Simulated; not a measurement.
# F8Ti2, r2SCAN +U: a self-consistent calculation at fixed positions

Program: an electronic-structure code (development build), plane waves with its own PAW datasets. The cell is a known structure type with other elements put in, at an estimated volume. It was generated, and needn't be a real material.

## Input

Lengths are in Å, energies in eV and positions fractional. Keys for the starting density, mixing and convergence are left out.

```yaml
crystal:
  lattice:
    - [2.68341, 0.0, -4.601042]
    - [0.0, 5.157258, 0.0]
    - [2.684328, 0.0, 4.601042]
  atoms:
    - { symbol: F, position: [0.6614, 0.4142, 0.3519] }
    - { symbol: F, position: [0.8386, 0.9142, 0.6481] }
    - { symbol: F, position: [0.3386, 0.5858, 0.6481] }
    - { symbol: F, position: [0.1614, 0.0858, 0.3519] }
    - { symbol: Ti, position: [0.0, 0.0, 0.0] }
    - { symbol: Ti, position: [0.5, 0.5, 0.0] }
    - { symbol: F, position: [0.1693, 0.2976, 0.9255] }
    - { symbol: F, position: [0.3307, 0.7976, 0.0745] }
    - { symbol: F, position: [0.8307, 0.7024, 0.0745] }
    - { symbol: F, position: [0.6693, 0.2024, 0.9255] }
kpoints:
  mp_grid: { grid: [4, 4, 4], shift: [0.5, 0.0, 0.5] }
magnetization:
  spin_polarized: false
scf:
  occupations: { method: fermi_dirac }
hamiltonian:
  pseudopotentials: { kind: paw }
  xc: r2scan
  hubbard:
    projectors: all-electron-ortho-atomic
    sites: [{ species: Ti, l: d, u_eff: 2.96 }]
    double_counting: amf
basis:
  ecutwfc: 500
```

## Result

- Free energy: -11498.7512 eV per cell, -1149.8751 eV per atom (its zero depends on the PAW datasets)
- Energy extrapolated to zero smearing: -11498.7512 eV per cell
- Valence electrons: 80
- k-points at the start of the run: 24
- Spin: not polarised

Electrons near each atom are the smooth valence density's integral over a sphere (radii in Å: F 0.96, Ti 1.40). The spheres may overlap, only waves up to 11 Å⁻¹ are summed, and the values aren't ionic charges.

| Atom | Electrons |
|---|---|
| F 1 | 6.79 |
| F 2 | 6.79 |
| F 3 | 6.79 |
| F 4 | 6.79 |
| Ti 5 | 13.14 |
| Ti 6 | 13.14 |
| F 7 | 6.80 |
| F 8 | 6.80 |
| F 9 | 6.80 |
| F 10 | 6.80 |

Eigenvalues of the Hubbard occupation matrices (for one spin):

- Ti 5 3d: 0.11 0.20 0.20 0.21 0.29
- Ti 6 3d: 0.11 0.20 0.20 0.21 0.29

Long-wave Fourier components of the smooth valence density, as the integral over the cell of the density times exp(-iG·r), in electrons:

| h k l | d, Å | Re | Im |
|---|---|---|---|
| 0 0 1 | 4.637 | 25.4 | 0.00 |
| 0 1 1 | 3.448 | 0.36 | 0.00 |
| 0 1 -1 | 3.448 | -0.36 | 0.00 |
| 1 1 0 | 3.448 | 22.8 | 0.00 |
| 1 -1 0 | 3.448 | 22.8 | 0.00 |
| 1 1 -1 | 3.433 | 22.5 | 0.00 |
| 1 -1 -1 | 3.433 | 22.5 | 0.00 |
| 2 0 -1 | 2.663 | 15.5 | 0.00 |
| 0 2 0 | 2.579 | 5.47 | 0.00 |
| 1 1 1 | 2.381 | -9.12 | 0.00 |
| 1 -1 1 | 2.381 | -9.12 | 0.00 |
| 1 1 -2 | 2.366 | -1.79 | 0.00 |
| 1 -1 -2 | 2.366 | -1.79 | 0.00 |
| 2 1 -1 | 2.366 | -7.60 | 0.00 |

This state isn't known to be the ground state.
